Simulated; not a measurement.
# Dy2Fe4Si4, PBE: a self-consistent calculation at fixed positions

Program: an electronic-structure code (development build), plane waves with its own PAW datasets. The cell is a known structure type with other elements put in, at an estimated volume. It was generated, and needn't be a real material.

## Input

Lengths are in Å, energies in eV and positions fractional. Keys for the starting density, mixing and convergence are left out.

```yaml
crystal:
  lattice:
    - [1.90759302, 5.72278007, -5.09176963]
    - [3.81518704, 0.0, 0.0]
    - [-1.90759302, 1.90759402, 5.09176963]
  atoms:
    - { symbol: Dy, position: [0.0, 0.0, 0.0] }
    - { symbol: Dy, position: [0.5, 0.0, 0.5] }
    - { symbol: Fe, position: [0.125, 0.25, 0.625] }
    - { symbol: Fe, position: [0.625, 0.25, 0.125] }
    - { symbol: Fe, position: [0.375, 0.75, 0.875] }
    - { symbol: Fe, position: [0.875, 0.75, 0.375] }
    - { symbol: Si, position: [0.3125, 0.375, 0.0625] }
    - { symbol: Si, position: [0.8125, 0.375, 0.5625] }
    - { symbol: Si, position: [0.1875, 0.625, 0.4375] }
    - { symbol: Si, position: [0.6875, 0.625, 0.9375] }
kpoints:
  mp_grid: { grid: [3, 5, 4], shift: [0.5, 0.5, 0.0] }
magnetization:
  spin_polarized: true
scf:
  occupations: { method: gaussian, width: 0.1891 }
hamiltonian:
  pseudopotentials: { kind: paw }
  xc: pbe
basis:
  ecutwfc: 420
```

## Result

- Free energy: -41682.1715 eV per cell, -4168.2172 eV per atom (its zero depends on the PAW datasets)
- Energy extrapolated to zero smearing: -41682.0155 eV per cell
- Valence electrons: 120
- k-points at the start of the run: 31
- Spin: collinear
- Total spin moment of the cell: about 13.2 μB

Electrons near each atom are the smooth valence density's integral over a sphere (radii in Å: Dy 1.40, Fe 1.40, Si 1.40). The spheres may overlap, only waves up to 11 Å⁻¹ are summed, and the values aren't ionic charges. The spin moments are the program's own, from other spheres that don't overlap.

| Atom | Electrons | Spin moment, μB |
|---|---|---|
| Dy 1 | 17.89 | 4.74 |
| Dy 2 | 17.89 | 4.74 |
| Fe 3 | 16.17 | 0.95 |
| Fe 4 | 16.17 | 0.95 |
| Fe 5 | 16.17 | 0.95 |
| Fe 6 | 16.17 | 0.95 |
| Si 7 | 3.92 | -0.04 |
| Si 8 | 3.92 | -0.04 |
| Si 9 | 3.92 | -0.04 |
| Si 10 | 3.92 | -0.04 |

Long-wave Fourier components of the smooth valence density, as its integral over the cell times exp(-iG·r), in electrons:

| h k l | d, Å | Re | Im |
|---|---|---|---|
| 1 0 -1 | 5.092 | -23.5 | 0.00 |
| 1 0 1 | 3.573 | 23.5 | 0.00 |
| 0 1 0 | 3.573 | 23.5 | 0.00 |
| 1 1 -1 | 3.573 | 23.5 | 0.00 |
| 2 0 0 | 3.573 | 23.5 | 0.00 |
| 1 -1 1 | 2.698 | -16.7 | 0.00 |
| 2 1 0 | 2.698 | -16.7 | 0.00 |
| 2 0 -2 | 2.546 | 60.4 | 0.00 |
| 0 0 2 | 2.536 | 23.7 | 0.00 |
| 1 -1 -1 | 2.536 | 23.7 | 0.00 |
| 2 1 -2 | 2.536 | 23.7 | 0.00 |
| 3 0 -1 | 2.536 | 23.7 | 0.00 |
| 1 1 1 | 2.384 | 59.7 | 0.00 |
| 0 1 -2 | 2.384 | 59.7 | 0.00 |

This state isn't known to be the ground state. An open f shell has many self-consistent states, and a run often ends in a higher one.
